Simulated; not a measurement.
# Cu2Sb2, PBE +U: a self-consistent calculation at fixed positions

Program: an electronic-structure code (development build), plane waves with its own PAW datasets. The cell is a known structure type with other elements put in, at an estimated volume. It was generated, and needn't be a real material.

## Input

Lengths are in Å, energies in eV and positions fractional. Keys for the starting density, mixing and convergence are left out.

```yaml
crystal:
  lattice:
    - [2.77241723, 2.77241723, 0.0]
    - [-2.77241723, 2.77241723, 0.0]
    - [0.0, 0.0, 5.54483446]
  atoms:
    - { symbol: Cu, position: [0.0, 0.0, 0.0], spin: 2.0 }
    - { symbol: Cu, position: [0.5, 0.5, 0.5], spin: 2.0 }
    - { symbol: Sb, position: [0.0, 0.0, 0.5] }
    - { symbol: Sb, position: [0.5, 0.5, 0.0] }
kpoints:
  mp_grid: { grid: [5, 5, 3], shift: [0.0, 0.0, 0.5] }
magnetization:
  spin_polarized: true
scf:
  occupations: { method: fermi_dirac, width: 0.0218 }
hamiltonian:
  pseudopotentials: { kind: paw }
  xc: pbe
  hubbard:
    projectors: all-electron-ortho-atomic
    sites: [{ species: Cu, l: d, u_eff: 3.81 }]
basis:
  ecutwfc: 420
```

## Result

- Free energy: -26217.8262 eV per cell, -6554.4565 eV per atom (its zero depends on the PAW datasets)
- Energy extrapolated to zero smearing: -26217.8233 eV per cell
- Valence electrons: 68
- k-points at the start of the run: 12
- Spin: collinear, with every site's spin moment under 0.01 μB

Electrons near each atom are the smooth valence density's integral over a sphere (radii in Å: Cu 1.40, Sb 1.40). The spheres may overlap, only waves up to 11 Å⁻¹ are summed, and the values aren't ionic charges.

| Atom | Electrons |
|---|---|
| Cu 1 | 18.44 |
| Cu 2 | 18.44 |
| Sb 3 | 12.96 |
| Sb 4 | 12.96 |

Long-wave Fourier components of the smooth valence density, as its integral over the cell times exp(-iG·r), in electrons:

| h k l | d, Å | Re | Im |
|---|---|---|---|
| 0 1 1 | 3.201 | 11.4 | 0.00 |
| 0 1 -1 | 3.201 | 11.4 | 0.00 |
| 1 0 1 | 3.201 | 11.4 | 0.00 |
| 1 0 -1 | 3.201 | 11.4 | 0.00 |
| 0 0 2 | 2.772 | 44.5 | 0.00 |
| 1 1 0 | 2.772 | 44.5 | 0.00 |
| 1 -1 0 | 2.772 | 44.5 | 0.00 |
| 0 2 0 | 1.960 | 33.9 | 0.00 |
| 1 1 2 | 1.960 | 33.9 | 0.00 |
| 1 1 -2 | 1.960 | 33.9 | 0.00 |
| 1 -1 2 | 1.960 | 33.9 | 0.00 |
| 1 -1 -2 | 1.960 | 33.9 | 0.00 |
| 2 0 0 | 1.960 | 33.9 | 0.00 |
| 0 1 3 | 1.672 | 10.1 | 0.00 |

This state isn't known to be the ground state.
